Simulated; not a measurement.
# K2Sn2Sb2, a composed functional: a self-consistent calculation at fixed positions

Program: an electronic-structure code (development build), plane waves with its own PAW datasets. The cell matches entry 1008470 of the Crystallography Open Database, at 1.038 times its volume per atom.

## Input

Lengths are in Å, energies in eV and positions fractional. Keys for the starting density, mixing and convergence are left out.

```yaml
crystal:
  lattice:
    - [2.202153, 3.814241, 0.0]
    - [-2.202153, 3.814241, 0.0]
    - [0.0, 0.0, 13.305055]
  atoms:
    - { symbol: K, position: [0.3333, 0.3334, 0.7018] }
    - { symbol: K, position: [0.6666, 0.6667, 0.2018] }
    - { symbol: Sn, position: [0.0, 0.0, 0.0] }
    - { symbol: Sn, position: [0.0, 0.0, 0.5] }
    - { symbol: Sb, position: [0.3333, 0.3334, 0.3923] }
    - { symbol: Sb, position: [0.6666, 0.6667, 0.8923] }
kpoints:
  mp_grid: { grid: [5, 5, 2], shift: [0.0, 0.0, 0.5] }
magnetization:
  spin_polarized: false
scf:
  occupations: { method: fermi_dirac, width: 0.0374 }
  lower_state_search: "off"
hamiltonian:
  pseudopotentials: { kind: paw }
  xc: { exchange: r2scan, correlation: pbesol }
basis:
  ecutwfc: 500
```

## Result

- Free energy: -28206.7088 eV per cell, -4701.1181 eV per atom (its zero depends on the PAW datasets)
- Energy extrapolated to zero smearing: -28206.7088 eV per cell
- Valence electrons: 76
- k-points at the start of the run: 15
- Spin: not polarised

Electrons near each atom are the smooth valence density's integral over a sphere (radii in Å: K 1.40, Sn 1.40, Sb 1.40). The spheres may overlap, only waves up to 11 Å⁻¹ are summed, and the values aren't ionic charges.

| Atom | Electrons |
|---|---|
| K 1 | 7.83 |
| K 2 | 7.83 |
| Sn 3 | 12.17 |
| Sn 4 | 12.17 |
| Sb 5 | 13.14 |
| Sb 6 | 13.14 |

Long-wave Fourier components of the smooth valence density, as its integral over the cell times exp(-iG·r), in electrons:

| h k l | d, Å | Re | Im |
|---|---|---|---|
| 0 0 2 | 6.652 | 17.7 | 17.2 |
| 1 1 0 | 3.814 | 2.95 | 0.00 |
| 0 1 0 | 3.814 | 2.94 | 0.01 |
| 1 0 0 | 3.814 | 2.94 | -0.01 |
| 1 1 1 | 3.667 | 1.56 | -17.1 |
| 1 1 -1 | 3.667 | -1.56 | -17.1 |
| 0 1 1 | 3.667 | -1.55 | 17.1 |
| 0 1 -1 | 3.667 | 1.57 | 17.1 |
| 1 0 1 | 3.667 | -1.57 | 17.1 |
| 1 0 -1 | 3.667 | 1.55 | 17.1 |
| 0 0 4 | 3.326 | 3.95 | 18.0 |
| 1 1 2 | 3.309 | 20.1 | -6.45 |
| 1 1 -2 | 3.309 | 20.1 | 6.45 |
| 0 1 2 | 3.309 | 20.1 | -6.45 |

This state isn't known to be the ground state.
